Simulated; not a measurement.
# AuMg, PBE: a self-consistent calculation at fixed positions

Program: an electronic-structure code (development build), plane waves with its own PAW datasets. The cell is a known structure type with other elements put in, then strained and with its atoms displaced. It was generated, and needn't be a real material.

## Input

Lengths are in Å, energies in eV and positions fractional. Keys for the starting density, mixing and convergence are left out.

```yaml
crystal:
  lattice:
    - [3.238297, -0.060888, 0.039976]
    - [-0.060888, 3.181735, -0.065725]
    - [0.039976, -0.065725, 3.289132]
  atoms:
    - { symbol: Au, position: [0.034569, 0.02012, 0.965168] }
    - { symbol: Mg, position: [0.587079, 0.473462, 0.488522] }
kpoints:
  mp_grid: { grid: [6, 6, 6], shift: [0.5, 0.0, 0.0] }
magnetization:
  spin_polarized: false
scf:
  occupations: { method: fermi_dirac, width: 0.0585 }
  lower_state_search: "off"
hamiltonian:
  pseudopotentials: { kind: paw }
  xc: pbe
basis:
  ecutwfc: 420
```

## Result

- Free energy: -15074.1914 eV per cell, -7537.0957 eV per atom (its zero depends on the PAW datasets)
- Energy extrapolated to zero smearing: -15074.1880 eV per cell
- Valence electrons: 29
- k-points at the start of the run: 108
- Spin: not polarised

Electrons near each atom are the smooth valence density's integral over a sphere (radii in Å: Au 1.40, Mg 1.40). The spheres may overlap, only waves up to 11 Å⁻¹ are summed, and the values aren't ionic charges.

| Atom | Electrons |
|---|---|
| Au 1 | 17.94 |
| Mg 2 | 9.20 |

Long-wave Fourier components of the smooth valence density, as its integral over the cell times exp(-iG·r), in electrons:

| h k l | d, Å | Re | Im |
|---|---|---|---|
| 0 0 1 | 3.286 | 4.96 | 2.22 |
| 1 0 0 | 3.236 | 5.93 | 1.16 |
| 0 1 0 | 3.178 | 5.03 | -2.79 |
| 1 0 1 | 2.333 | 14.4 | -2.85 |
| 0 1 -1 | 2.332 | 14.5 | -2.40 |
| 1 -1 0 | 2.311 | 13.4 | -4.86 |
| 1 0 -1 | 2.279 | 12.8 | -7.21 |
| 0 1 1 | 2.240 | 14.3 | 2.22 |
| 1 1 0 | 2.226 | 13.5 | -5.06 |
| 1 -1 1 | 1.932 | 2.03 | 4.22 |
| 1 1 -1 | 1.853 | 0.24 | -0.86 |
| 1 -1 -1 | 1.851 | 1.93 | 2.01 |
| 1 1 1 | 1.833 | 0.75 | 0.90 |
| 0 0 2 | 1.643 | 9.23 | 2.73 |

This state isn't known to be the ground state.
